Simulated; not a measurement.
# Ca2, a composed functional: a self-consistent calculation at fixed positions

Program: an electronic-structure code (development build), plane waves with its own PAW datasets. The cell is a known structure type with other elements put in, at an estimated volume. It was generated, and needn't be a real material.

## Input

Lengths are in Å, energies in eV and positions fractional. Keys for the starting density, mixing and convergence are left out.

```yaml
crystal:
  lattice:
    - [1.733118, 3.001845, 0.0]
    - [-1.733118, 3.001845, 0.0]
    - [0.0, 0.0, 5.42105]
  atoms:
    - { symbol: Ca, position: [0.33333, 0.33334, 0.25] }
    - { symbol: Ca, position: [0.66666, 0.66667, 0.75] }
kpoints:
  mp_grid: { grid: [6, 6, 4], shift: [0.0, 0.0, 0.0] }
magnetization:
  spin_polarized: false
scf:
  occupations: { method: fermi_dirac, width: 0.1059 }
  lower_state_search: "off"
hamiltonian:
  pseudopotentials: { kind: paw }
  xc: { exchange: b88, correlation: lyp }
basis:
  ecutwfc: 420
```

## Result

- Free energy: -3644.3686 eV per cell, -1822.1843 eV per atom (its zero depends on the PAW datasets)
- Energy extrapolated to zero smearing: -3644.3172 eV per cell
- Valence electrons: 20
- k-points at the start of the run: 21
- Spin: not polarised

Electrons near each atom are the smooth valence density's integral over a sphere (radii in Å: Ca 1.40). The spheres may overlap, only waves up to 11 Å⁻¹ are summed, and the values aren't ionic charges.

| Atom | Electrons |
|---|---|
| Ca 1 | 8.61 |
| Ca 2 | 8.61 |

Long-wave Fourier components of the smooth valence density, as its integral over the cell times exp(-iG·r), in electrons:

| h k l | d, Å | Re | Im |
|---|---|---|---|
| 0 1 0 | 3.002 | -5.49 | 0.00 |
| 1 0 0 | 3.002 | -5.49 | 0.00 |
| 1 1 0 | 3.002 | -5.49 | 0.00 |
| 0 0 2 | 2.711 | -10.2 | 0.00 |
| 0 1 1 | 2.626 | -8.66 | 0.00 |
| 0 1 -1 | 2.626 | 8.66 | 0.00 |
| 1 0 1 | 2.626 | -8.66 | 0.00 |
| 1 0 -1 | 2.626 | 8.66 | 0.00 |
| 1 1 1 | 2.626 | 8.66 | 0.00 |
| 1 1 -1 | 2.626 | -8.66 | 0.00 |
| 0 1 2 | 2.012 | 3.68 | 0.00 |
| 0 1 -2 | 2.012 | 3.68 | 0.00 |
| 1 0 2 | 2.012 | 3.68 | 0.00 |
| 1 0 -2 | 2.012 | 3.68 | 0.00 |

This state isn't known to be the ground state.
